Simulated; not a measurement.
# B2Hg3Hf, r2SCAN: a self-consistent calculation at fixed positions

Program: an electronic-structure code (development build), plane waves with its own PAW datasets. The cell is a known structure type with other elements put in, then strained and with its atoms displaced. It was generated, and needn't be a real material.

## Input

Lengths are in Å, energies in eV and positions fractional. Keys for the starting density, mixing and convergence are left out.

```yaml
crystal:
  lattice:
    - [2.88527, 4.867442, 0.039058]
    - [-2.846979, 4.845335, -0.009892]
    - [0.030705, 0.010562, 3.739288]
  atoms:
    - { symbol: B, position: [0.336412, 0.339437, 0.037466] }
    - { symbol: B, position: [0.638286, 0.688672, 0.018975] }
    - { symbol: Hg, position: [0.515177, 0.47761, 0.500587] }
    - { symbol: Hg, position: [0.47828, 0.031168, 0.496635] }
    - { symbol: Hg, position: [0.988066, 0.507276, 0.579248] }
    - { symbol: Hf, position: [0.037533, 0.968169, 0.091934] }
kpoints:
  mp_grid: { grid: [4, 4, 5], shift: [0.5, 0.5, 0.5] }
magnetization:
  spin_polarized: false
scf:
  occupations: { method: gaussian, width: 0.0229 }
  lower_state_search: "off"
hamiltonian:
  pseudopotentials: { kind: paw }
  xc: r2scan
basis:
  ecutwfc: 500
```

## Result

- Free energy: -57522.2670 eV per cell, -9587.0445 eV per atom (its zero depends on the PAW datasets)
- Energy extrapolated to zero smearing: -57522.2666 eV per cell
- Valence electrons: 92
- k-points at the start of the run: 40
- Spin: not polarised

Electrons near each atom are the smooth valence density's integral over a sphere (radii in Å: B 1.15, Hg 1.40, Hf 1.40). The spheres may overlap, only waves up to 11 Å⁻¹ are summed, and the values aren't ionic charges.

| Atom | Electrons |
|---|---|
| B 1 | 2.53 |
| B 2 | 2.45 |
| Hg 3 | 18.87 |
| Hg 4 | 18.87 |
| Hg 5 | 18.78 |
| Hf 6 | 23.58 |

Long-wave Fourier components of the smooth valence density, as its integral over the cell times exp(-iG·r), in electrons:

| h k l | d, Å | Re | Im |
|---|---|---|---|
| 1 0 0 | 4.953 | 2.29 | -4.78 |
| 0 1 0 | 4.920 | 2.68 | -0.23 |
| 1 1 0 | 4.856 | 3.25 | 0.47 |
| 0 0 1 | 3.739 | -22.1 | -4.59 |
| 1 0 1 | 3.009 | 23.5 | -6.55 |
| 0 1 -1 | 2.993 | 22.5 | 21.9 |
| 1 1 1 | 2.971 | 23.9 | -16.2 |
| 0 1 1 | 2.960 | 25.2 | -8.47 |
| 1 0 -1 | 2.959 | 28.9 | -1.10 |
| 1 1 -1 | 2.954 | 23.9 | 13.2 |
| 1 -1 0 | 2.866 | 5.91 | -14.9 |
| 2 1 0 | 2.828 | 6.46 | -4.06 |
| 1 2 0 | 2.810 | 7.40 | 3.08 |
| 2 0 0 | 2.477 | 43.2 | -4.53 |

This state isn't known to be the ground state.
